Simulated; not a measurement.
# Mg4V4O12, PBE +U: a self-consistent calculation at fixed positions

Program: an electronic-structure code (development build), plane waves with its own PAW datasets. The cell matches entry 9009749 of the Crystallography Open Database, at 0.980 times its volume per atom.

## Input

Lengths are in Å, energies in eV and positions fractional. Keys for the starting density, mixing and convergence are left out.

```yaml
crystal:
  lattice:
    - [2.60408048, 4.98068264, -5.25484866]
    - [2.60408048, -4.98068264, 0.0]
    - [2.60408048, 4.98068264, 5.25484866]
  atoms:
    - { symbol: Mg, position: [0.21335, 0.5733, 0.21335] }
    - { symbol: Mg, position: [0.71335, 0.5733, 0.71335] }
    - { symbol: Mg, position: [0.03665, 0.4267, 0.53665] }
    - { symbol: Mg, position: [0.53665, 0.4267, 0.03665] }
    - { symbol: V, position: [0.0288, 0.9314, 0.0398] }
    - { symbol: V, position: [0.5288, 0.9314, 0.5398] }
    - { symbol: V, position: [0.2102, 0.0686, 0.7212] }
    - { symbol: V, position: [0.7102, 0.0686, 0.2212] }
    - { symbol: O, position: [0.48465, 0.2433, 0.74865] }
    - { symbol: O, position: [0.98465, 0.2433, 0.24865] }
    - { symbol: O, position: [0.00135, 0.7567, 0.76535] }
    - { symbol: O, position: [0.50135, 0.7567, 0.26535] }
    - { symbol: O, position: [0.24635, 0.7667, 0.51035] }
    - { symbol: O, position: [0.74635, 0.7667, 0.01035] }
    - { symbol: O, position: [0.23965, 0.2333, 0.00365] }
    - { symbol: O, position: [0.73965, 0.2333, 0.50365] }
    - { symbol: O, position: [0.104, 0.767, 0.129] }
    - { symbol: O, position: [0.604, 0.767, 0.629] }
    - { symbol: O, position: [0.121, 0.233, 0.646] }
    - { symbol: O, position: [0.621, 0.233, 0.146] }
kpoints:
  mp_grid: { grid: [3, 4, 3], shift: [0.0, 0.5, 0.0] }
magnetization:
  spin_polarized: true
scf:
  occupations: { method: fermi_dirac, width: 0.0318 }
hamiltonian:
  pseudopotentials: { kind: paw }
  xc: pbe
  hubbard:
    projectors: all-electron-ortho-atomic
    sites: [{ species: V, l: d, u_eff: 4.17 }]
basis:
  ecutwfc: 420
```

## Result

- Free energy: -26160.9930 eV per cell, -1308.0496 eV per atom (its zero depends on the PAW datasets)
- Energy extrapolated to zero smearing: -26160.9930 eV per cell
- Valence electrons: 164
- k-points at the start of the run: 12
- Spin: collinear
- Total spin moment of the cell: about 4.0 μB

Electrons near each atom are the smooth valence density's integral over a sphere (radii in Å: Mg 1.40, V 1.40, O 0.95). The spheres may overlap, only waves up to 11 Å⁻¹ are summed, and the values aren't ionic charges. The spin moments are the program's own, from other spheres that don't overlap.

| Atom | Electrons | Spin moment, μB |
|---|---|---|
| Mg 1 | 9.85 | 0.00 |
| Mg 2 | 9.85 | 0.00 |
| Mg 3 | 9.85 | 0.00 |
| Mg 4 | 9.85 | 0.00 |
| V 5 | 13.86 | 0.72 |
| V 6 | 13.86 | 0.72 |
| V 7 | 13.86 | 0.72 |
| V 8 | 13.86 | 0.72 |
| O 9 | 5.82 | -0.01 |
| O 10 | 5.82 | -0.01 |
| O 11 | 5.82 | -0.01 |
| O 12 | 5.82 | -0.01 |
| O 13 | 5.82 | -0.01 |
| O 14 | 5.82 | -0.01 |
| O 15 | 5.82 | -0.01 |
| O 16 | 5.82 | -0.01 |
| O 17 | 5.79 | -0.07 |
| O 18 | 5.79 | -0.07 |
| O 19 | 5.79 | -0.07 |
| O 20 | 5.79 | -0.07 |

Long-wave Fourier components of the smooth valence density, as the integral over the cell of the density times exp(-iG·r), in electrons:

| h k l | d, Å | Re | Im |
|---|---|---|---|
| 1 -1 1 | 4.981 | 70.4 | 0.00 |
| 0 1 0 | 4.615 | 13.2 | 0.00 |
| 1 0 1 | 4.615 | 13.2 | 0.00 |
| 0 1 -2 | 3.615 | -0.01 | 7.96 |
| 2 -1 0 | 3.615 | 0.01 | -7.96 |
| 0 0 2 | 3.468 | -4.05 | -47.6 |
| 1 1 -1 | 3.468 | -4.05 | 47.6 |
| 1 -1 -1 | 3.468 | 4.05 | -47.6 |
| 2 0 0 | 3.468 | 4.05 | -47.6 |
| 2 -1 2 | 2.800 | 0.24 | 0.00 |
| 1 -2 1 | 2.800 | 0.24 | 0.00 |
| 2 0 -2 | 2.627 | 38.8 | 3.24 |
| 1 1 1 | 2.604 | 39.5 | 0.00 |
| 2 -2 2 | 2.490 | 34.7 | 0.00 |

This state isn't known to be the ground state.
